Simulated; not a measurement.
# Cs2NaVCl6, r2SCAN: a self-consistent calculation at fixed positions

Program: an electronic-structure code (development build), plane waves with its own PAW datasets. The cell is strained, with displaced atoms. It was generated, and needn't be a real material.

## Input

Lengths are in Å, energies in eV and positions fractional. Keys for the starting density, mixing and convergence are left out.

```yaml
crystal:
  lattice:
    - [0.008504, 5.199696, 5.194032]
    - [5.204941, 0.00139, 5.201146]
    - [5.199597, 5.201467, 0.006733]
  atoms:
    - { symbol: Cs, position: [0.258109, 0.247281, 0.277551] }
    - { symbol: Cs, position: [0.762519, 0.750013, 0.711677] }
    - { symbol: Na, position: [0.472208, 0.52747, 0.450268] }
    - { symbol: V, position: [0.989933, 0.027382, 0.943775] }
    - { symbol: Cl, position: [0.301432, 0.737357, 0.730221] }
    - { symbol: Cl, position: [0.786901, 0.231777, 0.773311] }
    - { symbol: Cl, position: [0.751919, 0.161708, 0.282964] }
    - { symbol: Cl, position: [0.227673, 0.758505, 0.254399] }
    - { symbol: Cl, position: [0.698244, 0.790021, 0.271773] }
    - { symbol: Cl, position: [0.22406, 0.309554, 0.746468] }
kpoints:
  mp_grid: { grid: [3, 3, 3], shift: [0.5, 0.5, 0.0] }
magnetization:
  spin_polarized: false
scf:
  occupations: { method: fermi_dirac }
  lower_state_search: "off"
hamiltonian:
  pseudopotentials: { kind: paw }
  xc: r2scan
basis:
  ecutwfc: 500
```

## Result

- Free energy: -22294.4644 eV per cell, -2229.4464 eV per atom (its zero depends on the PAW datasets)
- Energy extrapolated to zero smearing: -22294.3109 eV per cell
- Valence electrons: 82
- k-points at the start of the run: 14
- Spin: not polarised

Electrons near each atom are the smooth valence density's integral over a sphere (radii in Å: Cs 1.40, Na 1.40, V 1.40, Cl 1.28). The spheres may overlap, only waves up to 11 Å⁻¹ are summed, and the values aren't ionic charges.

| Atom | Electrons |
|---|---|
| Cs 1 | 6.69 |
| Cs 2 | 6.70 |
| Na 3 | 8.55 |
| V 4 | 12.09 |
| Cl 5 | 6.21 |
| Cl 6 | 6.44 |
| Cl 7 | 6.24 |
| Cl 8 | 6.26 |
| Cl 9 | 6.23 |
| Cl 10 | 6.23 |

Long-wave Fourier components of the smooth valence density, as the integral over the cell of the density times exp(-iG·r), in electrons:

| h k l | d, Å | Re | Im |
|---|---|---|---|
| 1 1 1 | 6.008 | 9.41 | 0.11 |
| 0 1 0 | 6.006 | 6.16 | 0.86 |
| 0 0 1 | 5.997 | -2.09 | 1.12 |
| 1 0 0 | 5.995 | 2.82 | -0.93 |
| 1 0 1 | 5.200 | 16.5 | 9.64 |
| 0 1 1 | 5.198 | 17.5 | -5.31 |
| 1 1 0 | 5.194 | 16.7 | 1.68 |
| 1 2 1 | 3.679 | 18.0 | 1.42 |
| 1 1 2 | 3.677 | 12.5 | 9.02 |
| 1 -1 0 | 3.675 | 15.2 | 13.7 |
| 0 1 -1 | 3.675 | 12.8 | -4.20 |
| 2 1 1 | 3.675 | 14.5 | 5.23 |
| 1 0 -1 | 3.669 | 15.9 | -5.60 |
| 1 2 2 | 3.137 | -2.21 | -0.39 |

This state isn't known to be the ground state.
